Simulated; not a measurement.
# Ti4Zr6Ge6, r2SCAN: a self-consistent calculation at fixed positions

Program: an electronic-structure code (development build), plane waves with its own PAW datasets. The cell is a known structure type with other elements put in, at an estimated volume. It was generated, and needn't be a real material.

## Input

Lengths are in Å, energies in eV and positions fractional. Keys for the starting density, mixing and convergence are left out.

```yaml
crystal:
  lattice:
    - [7.9044, 0.0, 0.0]
    - [-3.9522, 6.845415, 0.0]
    - [0.0, 0.0, 5.497504]
  atoms:
    - { symbol: Ti, position: [0.3333, 0.6667, 0.0] }
    - { symbol: Ti, position: [0.6666, 0.3333, 0.5] }
    - { symbol: Ti, position: [0.6667, 0.3333, 0.0] }
    - { symbol: Ti, position: [0.3334, 0.6667, 0.5] }
    - { symbol: Zr, position: [0.239, 0.0, 0.25] }
    - { symbol: Zr, position: [0.239, 0.239, 0.75] }
    - { symbol: Zr, position: [0.0, 0.239, 0.25] }
    - { symbol: Zr, position: [0.761, 0.0, 0.75] }
    - { symbol: Zr, position: [0.761, 0.761, 0.25] }
    - { symbol: Zr, position: [0.0, 0.761, 0.75] }
    - { symbol: Ge, position: [0.61, 0.0, 0.25] }
    - { symbol: Ge, position: [0.61, 0.61, 0.75] }
    - { symbol: Ge, position: [0.0, 0.61, 0.25] }
    - { symbol: Ge, position: [0.39, 0.0, 0.75] }
    - { symbol: Ge, position: [0.39, 0.39, 0.25] }
    - { symbol: Ge, position: [0.0, 0.39, 0.75] }
kpoints:
  mp_grid: { grid: [3, 3, 4], shift: [0.0, 0.0, 0.0] }
magnetization:
  spin_polarized: false
scf:
  occupations: { method: fermi_dirac }
  lower_state_search: "off"
hamiltonian:
  pseudopotentials: { kind: paw }
  xc: r2scan
basis:
  ecutwfc: 500
```

## Result

- Free energy: -61018.5825 eV per cell, -3813.6614 eV per atom (its zero depends on the PAW datasets)
- Energy extrapolated to zero smearing: -61018.4093 eV per cell
- Valence electrons: 204
- k-points at the start of the run: 14
- Spin: not polarised

Electrons near each atom are the smooth valence density's integral over a sphere (radii in Å: Ti 1.40, Zr 1.40, Ge 1.40). The spheres may overlap, only waves up to 11 Å⁻¹ are summed, and the values aren't ionic charges.

| Atom | Electrons |
|---|---|
| Ti 1 | 10.81 |
| Ti 2 | 10.81 |
| Ti 3 | 10.81 |
| Ti 4 | 10.81 |
| Zr 5 | 10.01 |
| Zr 6 | 10.01 |
| Zr 7 | 10.01 |
| Zr 8 | 10.01 |
| Zr 9 | 10.01 |
| Zr 10 | 10.01 |
| Ge 11 | 13.26 |
| Ge 12 | 13.26 |
| Ge 13 | 13.26 |
| Ge 14 | 13.26 |
| Ge 15 | 13.26 |
| Ge 16 | 13.26 |

Long-wave Fourier components of the smooth valence density, as its integral over the cell times exp(-iG·r), in electrons:

| h k l | d, Å | Re | Im |
|---|---|---|---|
| 0 1 0 | 6.845 | -12.0 | 0.00 |
| 1 0 0 | 6.845 | -12.0 | 0.00 |
| 1 -1 0 | 6.845 | -12.0 | 0.00 |
| 1 1 0 | 3.952 | -8.12 | 0.00 |
| 1 -2 0 | 3.952 | -8.12 | 0.00 |
| 2 -1 0 | 3.952 | -8.12 | 0.00 |
| 0 2 0 | 3.423 | -0.98 | 0.00 |
| 2 0 0 | 3.423 | -0.96 | 0.00 |
| 2 -2 0 | 3.423 | -0.96 | 0.00 |
| 1 1 1 | 3.209 | 22.1 | 0.00 |
| 1 1 -1 | 3.209 | -22.1 | 0.00 |
| 1 -2 1 | 3.209 | 22.1 | 0.00 |
| 1 -2 -1 | 3.209 | -22.1 | 0.00 |
| 2 -1 1 | 3.209 | -22.1 | 0.00 |

This state isn't known to be the ground state.
